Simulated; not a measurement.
# CuO2Mo, a composed functional: a self-consistent calculation at fixed positions

Program: an electronic-structure code (development build), plane waves with its own PAW datasets. The cell is a known structure type with other elements put in, at an estimated volume. It was generated, and needn't be a real material.

## Input

Lengths are in Å, energies in eV and positions fractional. Keys for the starting density, mixing and convergence are left out.

```yaml
crystal:
  lattice:
    - [3.0932544, 0.0, 0.0]
    - [-1.54662669, 2.67883649, 0.0]
    - [0.0, -1.78588762, 5.92975963]
  atoms:
    - { symbol: Cu, position: [0.0, 0.0, 0.0] }
    - { symbol: O, position: [0.10792, 0.21584, 0.32376] }
    - { symbol: O, position: [0.89208, 0.78416, 0.67624] }
    - { symbol: Mo, position: [0.5, 0.0, 0.5] }
kpoints:
  mp_grid: { grid: [7, 7, 3], shift: [0.0, 0.0, 0.0] }
magnetization:
  spin_polarized: false
scf:
  occupations: { method: fermi_dirac }
  lower_state_search: "off"
hamiltonian:
  pseudopotentials: { kind: paw }
  xc: { exchange: rpbe, correlation: pbe }
basis:
  ecutwfc: 420
```

## Result

- Free energy: -12730.3802 eV per cell, -3182.5950 eV per atom (its zero depends on the PAW datasets)
- Energy extrapolated to zero smearing: -12730.3405 eV per cell
- Valence electrons: 45
- k-points at the start of the run: 44
- Spin: not polarised

Electrons near each atom are the smooth valence density's integral over a sphere (radii in Å: Cu 1.40, O 0.95, Mo 1.40). The spheres may overlap, only waves up to 11 Å⁻¹ are summed, and the values aren't ionic charges.

| Atom | Electrons |
|---|---|
| Cu 1 | 18.66 |
| O 2 | 5.78 |
| O 3 | 5.78 |
| Mo 4 | 13.05 |

Long-wave Fourier components of the smooth valence density, as its integral over the cell times exp(-iG·r), in electrons:

| h k l | d, Å | Re | Im |
|---|---|---|---|
| 0 0 1 | 5.930 | 0.90 | 0.00 |
| 0 0 2 | 2.965 | 16.8 | 0.00 |
| 0 1 -1 | 2.649 | 13.3 | 0.00 |
| 1 0 0 | 2.649 | 13.3 | 0.00 |
| 1 -1 0 | 2.649 | 13.3 | 0.00 |
| 1 0 -1 | 2.565 | 21.6 | 0.00 |
| 1 -1 1 | 2.565 | 21.6 | 0.00 |
| 0 1 0 | 2.565 | 21.6 | 0.00 |
| 1 0 1 | 2.295 | 11.6 | 0.00 |
| 1 -1 -1 | 2.295 | 11.6 | 0.00 |
| 0 1 -2 | 2.295 | 11.6 | 0.00 |
| 0 1 1 | 2.140 | 0.71 | 0.00 |
| 1 0 -2 | 2.140 | 0.71 | 0.00 |
| 1 -1 2 | 2.140 | 0.71 | 0.00 |

This state isn't known to be the ground state.
